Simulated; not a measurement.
# RuHf, a composed functional: a self-consistent calculation at fixed positions

Program: an electronic-structure code (development build), plane waves with its own PAW datasets. The cell is a known structure type with other elements put in, at an estimated volume. It was generated, and needn't be a real material.

## Input

Lengths are in Å, energies in eV and positions fractional. Keys for the starting density, mixing and convergence are left out.

```yaml
crystal:
  lattice:
    - [3.115742, 0.0, 0.0]
    - [0.0, 3.115742, 0.0]
    - [0.0, 0.0, 3.115742]
  atoms:
    - { symbol: Ru, position: [0.0, 0.0, 0.0] }
    - { symbol: Hf, position: [0.5, 0.5, 0.5] }
kpoints:
  mp_grid: { grid: [4, 4, 4], shift: [0, 0, 0] }
magnetization:
  spin_polarized: false
scf:
  occupations: { method: fermi_dirac }
hamiltonian:
  pseudopotentials: { kind: paw }
  xc:
    exchange: hjs_pbesol
    correlation: pbesol
    exx: { coeff: 0.22, omega: 0.237 }
basis:
  ecutwfc: 420
```

## Result

The hybrid ran on the mesh above. Its free energy and density were then corrected to a 6×6×6 mesh, by adding the change that a PBEsol run showed between the two meshes.

- Free energy: -21461.0661 eV per cell, -10730.5330 eV per atom (its zero depends on the PAW datasets)
- Valence electrons: 42
- k-points at the start of the run: 10
- Spin: not polarised

Electrons near each atom are the smooth valence density's integral over a sphere (radii in Å: Ru 1.40, Hf 1.40). The spheres may overlap, only waves up to 11 Å⁻¹ are summed, and the values aren't ionic charges.

| Atom | Electrons |
|---|---|
| Ru 1 | 15.59 |
| Hf 2 | 24.44 |

Long-wave Fourier components of the smooth valence density, as its integral over the cell times exp(-iG·r), in electrons:

| h k l | d, Å | Re | Im |
|---|---|---|---|
| 0 0 1 | 3.116 | -7.81 | 0.00 |
| 0 1 0 | 3.116 | -7.81 | 0.00 |
| 1 0 0 | 3.116 | -7.81 | 0.00 |
| 0 1 1 | 2.203 | 20.2 | 0.00 |
| 0 1 -1 | 2.203 | 20.2 | 0.00 |
| 1 0 1 | 2.203 | 20.2 | 0.00 |
| 1 0 -1 | 2.203 | 20.2 | 0.00 |
| 1 1 0 | 2.203 | 20.2 | 0.00 |
| 1 -1 0 | 2.203 | 20.2 | 0.00 |
| 1 1 1 | 1.799 | -5.93 | 0.00 |
| 1 1 -1 | 1.799 | -5.93 | 0.00 |
| 1 -1 1 | 1.799 | -5.93 | 0.00 |
| 1 -1 -1 | 1.799 | -5.93 | 0.00 |
| 0 0 2 | 1.558 | 11.7 | 0.00 |

This state isn't known to be the ground state.
